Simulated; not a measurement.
# BMo, a composed functional: a self-consistent calculation at fixed positions

Program: an electronic-structure code (development build), plane waves with its own PAW datasets. The cell is a known structure type with other elements put in, at an estimated volume. It was generated, and needn't be a real material.

## Input

Lengths are in Å, energies in eV and positions fractional. Keys for the starting density, mixing and convergence are left out.

```yaml
crystal:
  lattice:
    - [0.0, 2.190259, 2.190259]
    - [2.190259, 0.0, 2.190259]
    - [2.190259, 2.190259, 0.0]
  atoms:
    - { symbol: B, position: [0.0, 0.0, 0.0] }
    - { symbol: Mo, position: [0.25, 0.25, 0.25] }
kpoints:
  mp_grid: { grid: [4, 4, 4], shift: [0, 0, 0] }
magnetization:
  spin_polarized: false
scf:
  occupations: { method: fermi_dirac, width: 0.0508 }
hamiltonian:
  pseudopotentials: { kind: paw }
  xc:
    exchange: hjs_pbesol
    correlation: pbesol
    exx: { coeff: 0.258, omega: 0.208 }
basis:
  ecutwfc: 420
```

## Result

The hybrid ran on the mesh above. Its free energy and density were then corrected to a 7×7×7 mesh, by adding the change that a PBEsol run showed between the two meshes.

- Free energy: -5066.6627 eV per cell, -2533.3314 eV per atom (its zero depends on the PAW datasets)
- Valence electrons: 17
- k-points at the start of the run: 8
- Spin: not polarised

Electrons near each atom are the smooth valence density's integral over a sphere (radii in Å: B 1.15, Mo 1.40). The spheres may overlap, only waves up to 11 Å⁻¹ are summed, and the values aren't ionic charges.

| Atom | Electrons |
|---|---|
| B 1 | 4.27 |
| Mo 2 | 13.74 |

Long-wave Fourier components of the smooth valence density, as the integral over the cell of the density times exp(-iG·r), in electrons:

| h k l | d, Å | Re | Im |
|---|---|---|---|
| 0 0 1 | 2.529 | 1.13 | -6.29 |
| 0 1 0 | 2.529 | 1.13 | -6.29 |
| 1 0 0 | 2.529 | 1.13 | -6.29 |
| 1 1 1 | 2.529 | 1.13 | 6.29 |
| 0 1 1 | 2.190 | -4.30 | 0.00 |
| 1 0 1 | 2.190 | -4.30 | 0.00 |
| 1 1 0 | 2.190 | -4.30 | 0.00 |
| 0 1 -1 | 1.549 | 2.58 | 0.00 |
| 1 0 -1 | 1.549 | 2.58 | 0.00 |
| 1 1 2 | 1.549 | 2.58 | 0.00 |
| 1 2 1 | 1.549 | 2.58 | 0.00 |
| 1 -1 0 | 1.549 | 2.58 | 0.00 |
| 2 1 1 | 1.549 | 2.58 | 0.00 |
| 0 1 2 | 1.321 | -0.05 | 1.36 |

This state isn't known to be the ground state.
